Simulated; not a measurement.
# K2H4Mg, PBE: a self-consistent calculation at fixed positions

Program: an electronic-structure code (development build), plane waves with its own PAW datasets. The cell is a known structure type with other elements put in, then strained and with its atoms displaced. It was generated, and needn't be a real material.

## Input

Lengths are in Å, energies in eV and positions fractional. Keys for the starting density, mixing and convergence are left out.

```yaml
crystal:
  lattice:
    - [0.007885, 4.140797, -0.007717]
    - [4.044241, 0.007885, 0.030179]
    - [1.974549, 2.087513, -6.750339]
  atoms:
    - { symbol: K, position: [0.336229, 0.344747, 0.280745] }
    - { symbol: K, position: [0.653512, 0.625997, 0.727355] }
    - { symbol: H, position: [0.4367, 0.013747, 7.1e-05] }
    - { symbol: H, position: [0.006877, 0.505504, 0.007498] }
    - { symbol: Mg, position: [0.012127, 0.972468, 0.992255] }
    - { symbol: H, position: [0.137718, 0.149188, 0.73474] }
    - { symbol: H, position: [0.864647, 0.885992, 0.276451] }
kpoints:
  mp_grid: { grid: [5, 5, 3], shift: [0.5, 0.5, 0.0] }
magnetization:
  spin_polarized: false
scf:
  occupations: { method: fermi_dirac }
  lower_state_search: "off"
hamiltonian:
  pseudopotentials: { kind: paw }
  xc: pbe
basis:
  ecutwfc: 420
```

## Result

- Free energy: -5064.2461 eV per cell, -723.4637 eV per atom (its zero depends on the PAW datasets)
- Energy extrapolated to zero smearing: -5064.2461 eV per cell
- Valence electrons: 32
- k-points at the start of the run: 38
- Spin: not polarised

Electrons near each atom are the smooth valence density's integral over a sphere (radii in Å: K 1.40, H 0.66, Mg 1.40). The spheres may overlap, only waves up to 11 Å⁻¹ are summed, and the values aren't ionic charges.

| Atom | Electrons |
|---|---|
| K 1 | 7.84 |
| K 2 | 7.85 |
| H 3 | 0.68 |
| H 4 | 0.67 |
| Mg 5 | 9.19 |
| H 6 | 0.67 |
| H 7 | 0.64 |

Long-wave Fourier components of the smooth valence density, as its integral over the cell times exp(-iG·r), in electrons:

| h k l | d, Å | Re | Im |
|---|---|---|---|
| 0 0 1 | 6.761 | 8.32 | 0.45 |
| 1 0 1 | 3.964 | 0.10 | -0.81 |
| 1 0 0 | 3.955 | 2.48 | -1.25 |
| 0 1 0 | 3.890 | 1.28 | 0.46 |
| 0 1 1 | 3.858 | 0.85 | 1.02 |
| 0 0 2 | 3.381 | -3.19 | 1.33 |
| 1 0 2 | 3.055 | 13.9 | -0.35 |
| 1 0 -1 | 3.043 | 15.1 | -0.75 |
| 0 1 -1 | 3.033 | 14.5 | 1.95 |
| 0 1 2 | 2.988 | 14.0 | 2.55 |
| 1 1 1 | 2.899 | 16.6 | 1.58 |
| 1 -1 0 | 2.888 | 16.5 | -2.54 |
| 1 1 0 | 2.672 | 2.30 | 0.14 |
| 1 -1 1 | 2.668 | 4.49 | -1.64 |

This state isn't known to be the ground state.
